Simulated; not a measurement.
# MnNbF6, a composed functional: a self-consistent calculation at fixed positions

Program: an electronic-structure code (development build), plane waves with its own PAW datasets. The cell is a slab in vacuum. It was generated, and needn't be a real material.

## Input

Lengths are in Å, energies in eV and positions fractional. Keys for the starting density, mixing and convergence are left out.

```yaml
crystal:
  lattice:
    - [5.386167, 0.0, 0.0]
    - [-2.614763, 5.053618, 0.0]
    - [0.0, 0.0, 20.86343946]
  atoms:
    - { symbol: Mn, position: [0.822277, 0.177269, 0.59258875], spin: 4.5 }
    - { symbol: Nb, position: [0.16639, 0.875473, 0.47342176], spin: 1.0 }
    - { symbol: F, position: [0.433659, 0.050967, 0.54319302] }
    - { symbol: F, position: [0.378613, 0.175423, 0.42946844] }
    - { symbol: F, position: [0.983892, 0.064267, 0.48997709] }
    - { symbol: F, position: [0.895809, 0.743845, 0.40741125] }
    - { symbol: F, position: [0.876278, 0.567012, 0.5313585] }
    - { symbol: F, position: [0.322782, 0.625815, 0.44442781] }
kpoints:
  mp_grid: { grid: [4, 4, 1], shift: [0.0, 0.5, 0.0] }
magnetization:
  spin_polarized: true
scf:
  occupations: { method: fermi_dirac }
hamiltonian:
  pseudopotentials: { kind: paw }
  xc: { exchange: { rpw86: 0.41, b88: 0.59 }, correlation: pbesol }
efield:
  axis: 3
  dipole_correction: true
  amplitude: 0.295
basis:
  ecutwfc: 420
```

## Result

- Free energy: -13386.0059 eV per cell, -1673.2507 eV per atom (its zero depends on the PAW datasets)
- Energy extrapolated to zero smearing: -13385.9962 eV per cell
- Valence electrons: 70
- k-points at the start of the run: 8
- Spin: collinear
- Total spin moment of the cell: about 6.0 μB

Electrons near each atom are the smooth valence density's integral over a sphere (radii in Å: Mn 1.40, Nb 1.40, F 0.96). The spheres may overlap, only waves up to 11 Å⁻¹ are summed, and the values aren't ionic charges. The spin moments are the program's own, from other spheres that don't overlap.

| Atom | Electrons | Spin moment, μB |
|---|---|---|
| Mn 1 | 13.53 | 4.33 |
| Nb 2 | 12.32 | 0.01 |
| F 3 | 6.75 | 0.04 |
| F 4 | 6.74 | 0.00 |
| F 5 | 6.80 | 0.02 |
| F 6 | 6.69 | 0.00 |
| F 7 | 6.67 | 0.03 |
| F 8 | 6.64 | 0.00 |

Long-wave Fourier components of the smooth valence density, as the integral over the cell of the density times exp(-iG·r), in electrons:

| h k l | d, Å | Re | Im |
|---|---|---|---|
| 0 0 1 | 20.863 | -64.1 | -0.56 |
| 0 0 2 | 10.432 | 48.4 | 1.73 |
| 0 0 3 | 6.955 | -27.8 | -3.58 |
| 0 0 4 | 5.216 | 8.12 | 5.54 |
| 0 1 0 | 5.054 | 16.5 | -1.18 |
| 0 1 1 | 4.912 | -5.41 | 2.73 |
| 0 1 -1 | 4.912 | -25.0 | -2.34 |
| 1 0 0 | 4.784 | 12.9 | -0.55 |
| 1 -1 0 | 4.723 | -7.88 | -11.5 |
| 1 0 1 | 4.663 | -20.9 | 3.44 |
| 1 0 -1 | 4.663 | -2.40 | 0.74 |
| 1 -1 1 | 4.606 | -0.68 | 3.68 |
| 1 -1 -1 | 4.606 | 14.7 | 19.5 |
| 0 1 2 | 4.548 | -4.33 | -1.63 |

This state isn't known to be the ground state.
